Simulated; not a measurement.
# ZnS2Cl, PBE: a self-consistent calculation at fixed positions

Program: an electronic-structure code (development build), plane waves with its own PAW datasets. The system is an isolated atom, molecule or cluster in a periodic box.

## Input

Lengths are in Å, energies in eV and positions fractional. Keys for the starting density, mixing and convergence are left out.

```yaml
crystal:
  lattice:
    - [10.309632, 0.0, 0.0]
    - [0.0, 10.526169, 0.0]
    - [0.0, 0.0, 9.941635]
  atoms:
    - { symbol: Zn, position: [0.487124257, 0.512143099, 0.540026584] }
    - { symbol: S, position: [0.382413621, 0.590694084, 0.396568953] }
    - { symbol: S, position: [0.586440806, 0.625453138, 0.603431047] }
    - { symbol: Cl, position: [0.617586379, 0.374546862, 0.419699525] }
kpoints:
  mp_grid: { grid: [1, 1, 1], shift: [0.0, 0.0, 0.0] }
magnetization:
  spin_polarized: true
scf:
  occupations: { method: fermi_dirac }
hamiltonian:
  pseudopotentials: { kind: paw }
  xc: pbe
basis:
  ecutwfc: 420
```

## Result

- Free energy: -6196.7938 eV per cell, -1549.1985 eV per atom (its zero depends on the PAW datasets)
- Energy extrapolated to zero smearing: -6196.7303 eV per cell
- Valence electrons: 31
- k-points at the start of the run: 1
- Spin: collinear
- Total spin moment of the cell: about 2.5 μB

Electrons near each atom are the smooth valence density's integral over a sphere (radii in Å: Zn 1.40, S 1.32, Cl 1.28). The spheres may overlap, only waves up to 11 Å⁻¹ are summed, and the values aren't ionic charges. The spin moments are the program's own, from other spheres that don't overlap.

| Atom | Electrons | Spin moment, μB |
|---|---|---|
| Zn 1 | 12.68 | 0.11 |
| S 2 | 5.18 | 0.49 |
| S 3 | 5.80 | 0.29 |
| Cl 4 | 6.09 | 0.26 |

Long-wave Fourier components of the smooth valence density, as its integral over the cell times exp(-iG·r), in electrons:

| h k l | d, Å | Re | Im |
|---|---|---|---|
| 0 1 0 | 10.526 | -24.7 | 3.10 |
| 1 0 0 | 10.310 | -25.2 | 2.80 |
| 0 0 1 | 9.942 | -25.7 | -0.48 |
| 1 1 0 | 7.365 | 23.7 | -3.91 |
| 1 -1 0 | 7.365 | 17.5 | 1.66 |
| 0 1 1 | 7.228 | 17.9 | -2.16 |
| 0 1 -1 | 7.228 | 23.8 | -1.95 |
| 1 0 1 | 7.156 | 19.7 | -3.03 |
| 1 0 -1 | 7.156 | 22.7 | -1.47 |
| 1 1 1 | 5.918 | -16.7 | 0.45 |
| 1 1 -1 | 5.918 | -23.6 | 5.20 |
| 1 -1 1 | 5.918 | -16.3 | 3.42 |
| 1 -1 -1 | 5.918 | -13.9 | -5.54 |
| 0 2 0 | 5.263 | 12.0 | -4.63 |

This state isn't known to be the ground state.
